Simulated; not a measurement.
# Bi2Fe2O6, a composed functional: a self-consistent calculation at fixed positions

Program: an electronic-structure code (development build), plane waves with its own PAW datasets. The cell matches entry 2102914 of the Crystallography Open Database, at 1.011 times its volume per atom.

## Input

Lengths are in Å, energies in eV and positions fractional. Keys for the starting density, mixing and convergence are left out.

```yaml
crystal:
  lattice:
    - [2.81005466, 1.62239025, 4.66415616]
    - [-2.81005466, 1.62239025, 4.66415616]
    - [0.0, -3.24477046, 4.66415616]
  atoms:
    - { symbol: Bi, position: [0.0, 0.0, 0.0] }
    - { symbol: Bi, position: [0.5, 0.5, 0.5] }
    - { symbol: Fe, position: [0.22155, 0.22155, 0.22155] }
    - { symbol: Fe, position: [0.72155, 0.72155, 0.72155] }
    - { symbol: O, position: [0.40199, 0.52229, 0.93589] }
    - { symbol: O, position: [0.93589, 0.40199, 0.52229] }
    - { symbol: O, position: [0.52229, 0.93589, 0.40199] }
    - { symbol: O, position: [0.43589, 0.02229, 0.90199] }
    - { symbol: O, position: [0.02229, 0.90199, 0.43589] }
    - { symbol: O, position: [0.90199, 0.43589, 0.02229] }
kpoints:
  mp_grid: { grid: [4, 4, 4], shift: [0.5, 0.5, 0.5] }
magnetization:
  spin_polarized: false
scf:
  occupations: { method: fermi_dirac }
  lower_state_search: "off"
hamiltonian:
  pseudopotentials: { kind: paw }
  xc: { exchange: { rpbe: 0.55, rpw86: 0.45 }, correlation: lyp }
basis:
  ecutwfc: 420
```

## Result

- Free energy: -37272.2825 eV per cell, -3727.2282 eV per atom (its zero depends on the PAW datasets)
- Energy extrapolated to zero smearing: -37272.1130 eV per cell
- Valence electrons: 98
- k-points at the start of the run: 10
- Spin: not polarised

Electrons near each atom are the smooth valence density's integral over a sphere (radii in Å: Bi 1.40, Fe 1.40, O 0.95). The spheres may overlap, only waves up to 11 Å⁻¹ are summed, and the values aren't ionic charges.

| Atom | Electrons |
|---|---|
| Bi 1 | 12.59 |
| Bi 2 | 12.59 |
| Fe 3 | 15.99 |
| Fe 4 | 15.99 |
| O 5 | 5.64 |
| O 6 | 5.64 |
| O 7 | 5.64 |
| O 8 | 5.64 |
| O 9 | 5.64 |
| O 10 | 5.64 |

Long-wave Fourier components of the smooth valence density, as its integral over the cell times exp(-iG·r), in electrons:

| h k l | d, Å | Re | Im |
|---|---|---|---|
| 0 1 1 | 3.995 | -10.4 | -15.7 |
| 1 0 1 | 3.995 | -10.4 | -15.7 |
| 1 1 0 | 3.995 | -10.4 | -15.7 |
| 1 2 1 | 2.841 | 26.8 | 8.30 |
| 2 1 1 | 2.841 | 26.8 | 8.30 |
| 1 1 2 | 2.841 | 26.8 | 8.30 |
| 1 -1 0 | 2.810 | 26.9 | 0.00 |
| 0 1 -1 | 2.810 | 26.9 | 0.00 |
| 1 0 -1 | 2.810 | 26.9 | 0.00 |
| 0 2 1 | 2.407 | 8.27 | -6.78 |
| 2 0 1 | 2.407 | -8.27 | 6.78 |
| 0 1 2 | 2.407 | -8.27 | 6.78 |
| 1 0 2 | 2.407 | 8.27 | -6.78 |
| 1 2 0 | 2.407 | -8.27 | 6.78 |

This state isn't known to be the ground state.
